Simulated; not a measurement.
# FeBr2B2H4, r2SCAN: a self-consistent calculation at fixed positions

Program: an electronic-structure code (development build), plane waves with its own PAW datasets. The cell is a known structure type with other elements put in, then strained and with its atoms displaced. It was generated, and needn't be a real material.

## Input

Lengths are in Å, energies in eV and positions fractional. Keys for the starting density, mixing and convergence are left out.

```yaml
crystal:
  lattice:
    - [3.767327, 4.572747, 0.036252]
    - [3.805936, -4.605968, 0.076683]
    - [0.477559, 0.01469, -3.744743]
  atoms:
    - { symbol: Fe, position: [0.005674, 0.003073, 0.000845], spin: 4.0 }
    - { symbol: Br, position: [0.239024, 0.22655, 0.442864], spin: 0.0 }
    - { symbol: Br, position: [0.768702, 0.754743, 0.537503], spin: 0.0 }
    - { symbol: B, position: [0.253705, 0.77071, 0.022088], spin: 0.0 }
    - { symbol: B, position: [0.750815, 0.260575, 0.000254], spin: 0.0 }
    - { symbol: H, position: [0.409667, 0.791568, 0.916661], spin: 0.0 }
    - { symbol: H, position: [0.235004, 0.567453, 0.125325], spin: 0.0 }
    - { symbol: H, position: [0.569007, 0.211342, 0.120062], spin: 0.0 }
    - { symbol: H, position: [0.772765, 0.425938, 0.891202], spin: 0.0 }
kpoints:
  mp_grid: { grid: [3, 3, 5], shift: [0.5, 0.0, 0.0] }
magnetization:
  spin_polarized: true
  magnetic_field: 4.02
scf:
  occupations: { method: gaussian, width: 0.2972 }
hamiltonian:
  pseudopotentials: { kind: paw }
  xc: r2scan
basis:
  ecutwfc: 500
```

## Result

- Free energy: -10443.0544 eV per cell, -1160.3394 eV per atom (its zero depends on the PAW datasets)
- Energy extrapolated to zero smearing: -10443.0447 eV per cell
- Valence electrons: 40
- k-points at the start of the run: 23
- Spin: collinear
- Total spin moment of the cell: about 2.0 μB

Electrons near each atom are the smooth valence density's integral over a sphere (radii in Å: Fe 1.40, Br 1.40, B 1.15, H 0.66). The spheres may overlap, only waves up to 11 Å⁻¹ are summed, and the values aren't ionic charges. The spin moments are the program's own, from other spheres that don't overlap.

| Atom | Electrons | Spin moment, μB |
|---|---|---|
| Fe 1 | 15.23 | 3.09 |
| Br 2 | 6.12 | -0.01 |
| Br 3 | 6.09 | 0.01 |
| B 4 | 3.09 | -0.04 |
| B 5 | 3.10 | -0.05 |
| H 6 | 1.02 | -0.01 |
| H 7 | 0.76 | -0.01 |
| H 8 | 0.87 | -0.01 |
| H 9 | 0.95 | -0.01 |

Long-wave Fourier components of the smooth valence density, as its integral over the cell times exp(-iG·r), in electrons:

| h k l | d, Å | Re | Im |
|---|---|---|---|
| 0 1 0 | 5.847 | 14.3 | -0.21 |
| 1 0 0 | 5.793 | 13.9 | -0.64 |
| 1 -1 0 | 4.589 | 16.8 | -1.40 |
| 1 1 0 | 3.763 | 8.99 | -1.33 |
| 0 0 1 | 3.751 | 11.0 | -0.96 |
| 1 0 1 | 3.289 | 7.56 | -0.50 |
| 0 1 1 | 3.281 | 8.52 | -0.55 |
| 0 1 -1 | 3.047 | 12.2 | -0.12 |
| 1 0 -1 | 3.025 | 12.3 | -0.64 |
| 0 2 0 | 2.924 | 3.23 | -0.52 |
| 1 -1 1 | 2.917 | 2.09 | -0.21 |
| 2 0 0 | 2.896 | 3.01 | -0.36 |
| 1 -1 -1 | 2.892 | 1.89 | 0.20 |
| 1 -2 0 | 2.844 | 13.1 | -0.01 |

This state isn't known to be the ground state.
